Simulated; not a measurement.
# In3Er3Pd3, PBE: a self-consistent calculation at fixed positions

Program: an electronic-structure code (development build), plane waves with its own PAW datasets. The cell is a known structure type with other elements put in, then strained and with its atoms displaced. It was generated, and needn't be a real material.

## Input

Lengths are in Å, energies in eV and positions fractional. Keys for the starting density, mixing and convergence are left out.

```yaml
crystal:
  lattice:
    - [7.715617, -0.050088, -0.06339]
    - [-3.901185, 6.746905, -0.140868]
    - [-0.03039, -0.095526, 3.677929]
  atoms:
    - { symbol: In, position: [0.198812, 0.95333, 0.996804] }
    - { symbol: In, position: [0.701978, 0.674822, 0.919353] }
    - { symbol: In, position: [0.956821, 0.224116, 0.988375] }
    - { symbol: Er, position: [0.526883, 0.971313, 0.453288] }
    - { symbol: Er, position: [0.395774, 0.42547, 0.517723] }
    - { symbol: Er, position: [0.984028, 0.569689, 0.533135] }
    - { symbol: Pd, position: [0.382457, 0.710455, 0.900906] }
    - { symbol: Pd, position: [0.668304, 0.371512, 0.04087] }
    - { symbol: Pd, position: [0.009464, 0.002271, 0.492536] }
kpoints:
  mp_grid: { grid: [3, 3, 5], shift: [0.5, 0.0, 0.0] }
magnetization:
  spin_polarized: false
scf:
  occupations: { method: fermi_dirac }
  lower_state_search: "off"
hamiltonian:
  pseudopotentials: { kind: paw }
  xc: pbe
basis:
  ecutwfc: 420
```

## Result

- Free energy: -73973.2071 eV per cell, -8219.2452 eV per atom (its zero depends on the PAW datasets)
- Energy extrapolated to zero smearing: -73972.3710 eV per cell
- Valence electrons: 159
- k-points at the start of the run: 23
- Spin: not polarised

Electrons near each atom are the smooth valence density's integral over a sphere (radii in Å: In 1.40, Er 1.40, Pd 1.40). The spheres may overlap, only waves up to 11 Å⁻¹ are summed, and the values aren't ionic charges.

| Atom | Electrons |
|---|---|
| In 1 | 11.76 |
| In 2 | 11.91 |
| In 3 | 11.55 |
| Er 4 | 20.21 |
| Er 5 | 20.19 |
| Er 6 | 20.11 |
| Pd 7 | 17.60 |
| Pd 8 | 17.53 |
| Pd 9 | 17.49 |

Long-wave Fourier components of the smooth valence density, as its integral over the cell times exp(-iG·r), in electrons:

| h k l | d, Å | Re | Im |
|---|---|---|---|
| 1 -1 0 | 6.729 | -1.93 | -3.71 |
| 0 1 0 | 6.715 | -7.56 | 9.06 |
| 1 0 0 | 6.650 | -8.15 | -1.34 |
| 1 -2 0 | 3.895 | 1.19 | 20.5 |
| 2 -1 0 | 3.857 | 16.8 | -19.3 |
| 1 1 0 | 3.849 | 15.8 | -13.9 |
| 0 0 1 | 3.674 | -12.0 | 9.43 |
| 2 -2 0 | 3.364 | 20.3 | -0.31 |
| 0 2 0 | 3.357 | 29.0 | 7.55 |
| 2 0 0 | 3.325 | 34.7 | 7.77 |
| 0 1 -1 | 3.296 | 7.47 | 10.4 |
| 1 0 -1 | 3.272 | -11.2 | 9.79 |
| 1 -1 1 | 3.240 | -9.03 | 0.44 |
| 1 -1 -1 | 3.210 | 3.68 | -7.25 |

This state isn't known to be the ground state.
